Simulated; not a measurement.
# Se3Sc3Ca2O2, r2SCAN: a self-consistent calculation at fixed positions

Program: an electronic-structure code (development build), plane waves with its own PAW datasets. The cell is a stack of two films. It was generated, and needn't be a real material.

## Input

Lengths are in Å, energies in eV and positions fractional. Keys for the starting density, mixing and convergence are left out.

```yaml
crystal:
  lattice:
    - [3.758712, 0.057723, -0.058684]
    - [1.929345, 3.249326, 0.042561]
    - [-0.258624, 0.365906, 16.001742]
  atoms:
    - { symbol: Se, position: [0.439553, 0.808003, 0.149426] }
    - { symbol: Se, position: [0.62064, 0.284057, 0.370003] }
    - { symbol: Se, position: [0.117477, 0.540856, 0.575563] }
    - { symbol: Sc, position: [0.586431, 0.179032, 0.059519] }
    - { symbol: Sc, position: [0.011384, 0.502768, 0.282356] }
    - { symbol: Sc, position: [0.361548, 0.835722, 0.495343] }
    - { symbol: Ca, position: [0.848581, 0.914942, 0.693359] }
    - { symbol: Ca, position: [0.289593, 0.264955, 0.857097] }
    - { symbol: O, position: [0.576156, 0.600636, 0.791518] }
    - { symbol: O, position: [0.956273, 0.952984, 0.943462] }
kpoints:
  mp_grid: { grid: [6, 6, 2], shift: [0.0, 0.0, 0.5] }
magnetization:
  spin_polarized: false
scf:
  occupations: { method: fermi_dirac }
  lower_state_search: "off"
hamiltonian:
  pseudopotentials: { kind: paw }
  xc: r2scan
basis:
  ecutwfc: 500
```

## Result

- Free energy: -27648.4641 eV per cell, -2764.8464 eV per atom (its zero depends on the PAW datasets)
- Energy extrapolated to zero smearing: -27648.3766 eV per cell
- Valence electrons: 113
- k-points at the start of the run: 36
- Spin: not polarised

Electrons near each atom are the smooth valence density's integral over a sphere (radii in Å: Se 1.40, Sc 1.40, Ca 1.40, O 0.95). The spheres may overlap, only waves up to 11 Å⁻¹ are summed, and the values aren't ionic charges.

| Atom | Electrons |
|---|---|
| Se 1 | 15.39 |
| Se 2 | 15.38 |
| Se 3 | 15.64 |
| Sc 4 | 9.67 |
| Sc 5 | 9.69 |
| Sc 6 | 9.89 |
| Ca 7 | 8.68 |
| Ca 8 | 8.50 |
| O 9 | 5.62 |
| O 10 | 5.56 |

Long-wave Fourier components of the smooth valence density, as its integral over the cell times exp(-iG·r), in electrons:

| h k l | d, Å | Re | Im |
|---|---|---|---|
| 0 0 1 | 15.983 | -8.58 | -7.17 |
| 0 0 2 | 7.992 | 1.99 | -4.13 |
| 0 0 3 | 5.328 | -5.97 | -0.33 |
| 0 0 4 | 3.996 | -15.5 | -14.4 |
| 1 1 0 | 3.290 | 0.67 | 11.9 |
| 1 1 -1 | 3.225 | 9.58 | -2.83 |
| 1 1 1 | 3.219 | -10.4 | -11.0 |
| 0 1 0 | 3.217 | -4.57 | 3.76 |
| 1 0 0 | 3.199 | -11.5 | -3.54 |
| 0 0 5 | 3.197 | -3.16 | 16.8 |
| 0 1 1 | 3.182 | 11.4 | -1.68 |
| 1 0 -1 | 3.168 | -13.1 | -9.71 |
| 0 1 -1 | 3.126 | 19.7 | -3.54 |
| 1 0 1 | 3.107 | -5.39 | 17.4 |

This state isn't known to be the ground state.
